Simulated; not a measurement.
# Rh3Pa, PBE0: a self-consistent calculation at fixed positions

Program: an electronic-structure code (development build), plane waves with its own PAW datasets. The cell matches entry 1523566 of the Crystallography Open Database, at 1.044 times its volume per atom.

## Input

Lengths are in Å, energies in eV and positions fractional. Keys for the starting density, mixing and convergence are left out.

```yaml
crystal:
  lattice:
    - [4.094662, 0.0, 0.0]
    - [0.0, 4.094662, 0.0]
    - [0.0, 0.0, 4.094662]
  atoms:
    - { symbol: Rh, position: [0.0, 0.5, 0.5] }
    - { symbol: Rh, position: [0.5, 0.0, 0.5] }
    - { symbol: Rh, position: [0.5, 0.5, 0.0] }
    - { symbol: Pa, position: [0.0, 0.0, 0.0] }
kpoints:
  mp_grid: { grid: [3, 3, 3], shift: [0, 0, 0] }
magnetization:
  spin_polarized: false
scf:
  occupations: { method: methfessel_paxton, width: 0.1097 }
hamiltonian:
  pseudopotentials: { kind: paw }
  xc: pbe0
basis:
  ecutwfc: 420
```

## Result

The hybrid ran on the mesh above. Its free energy and density were then corrected to a 5×5×5 mesh, by adding the change that a PBE run showed between the two meshes.

- Free energy: -32861.6363 eV per cell, -8215.4091 eV per atom (its zero depends on the PAW datasets)
- Valence electrons: 64
- k-points at the start of the run: 4
- Spin: not polarised

Electrons near each atom are the smooth valence density's integral over a sphere (radii in Å: Rh 1.40, Pa 1.40). The spheres may overlap, only waves up to 11 Å⁻¹ are summed, and the values aren't ionic charges.

| Atom | Electrons |
|---|---|
| Rh 1 | 16.37 |
| Rh 2 | 16.37 |
| Rh 3 | 16.37 |
| Pa 4 | 9.73 |

Long-wave Fourier components of the smooth valence density, as its integral over the cell times exp(-iG·r), in electrons:

| h k l | d, Å | Re | Im |
|---|---|---|---|
| 0 0 1 | 4.095 | -6.00 | 0.00 |
| 0 1 0 | 4.095 | -6.00 | 0.00 |
| 1 0 0 | 4.095 | -6.00 | 0.00 |
| 0 1 1 | 2.895 | -6.14 | 0.00 |
| 0 1 -1 | 2.895 | -6.14 | 0.00 |
| 1 0 1 | 2.895 | -6.14 | 0.00 |
| 1 0 -1 | 2.895 | -6.14 | 0.00 |
| 1 1 0 | 2.895 | -6.14 | 0.00 |
| 1 -1 0 | 2.895 | -6.14 | 0.00 |
| 1 1 1 | 2.364 | 27.8 | 0.00 |
| 1 1 -1 | 2.364 | 27.8 | 0.00 |
| 1 -1 1 | 2.364 | 27.8 | 0.00 |
| 1 -1 -1 | 2.364 | 27.8 | 0.00 |
| 0 0 2 | 2.047 | 22.3 | 0.00 |

This state isn't known to be the ground state.
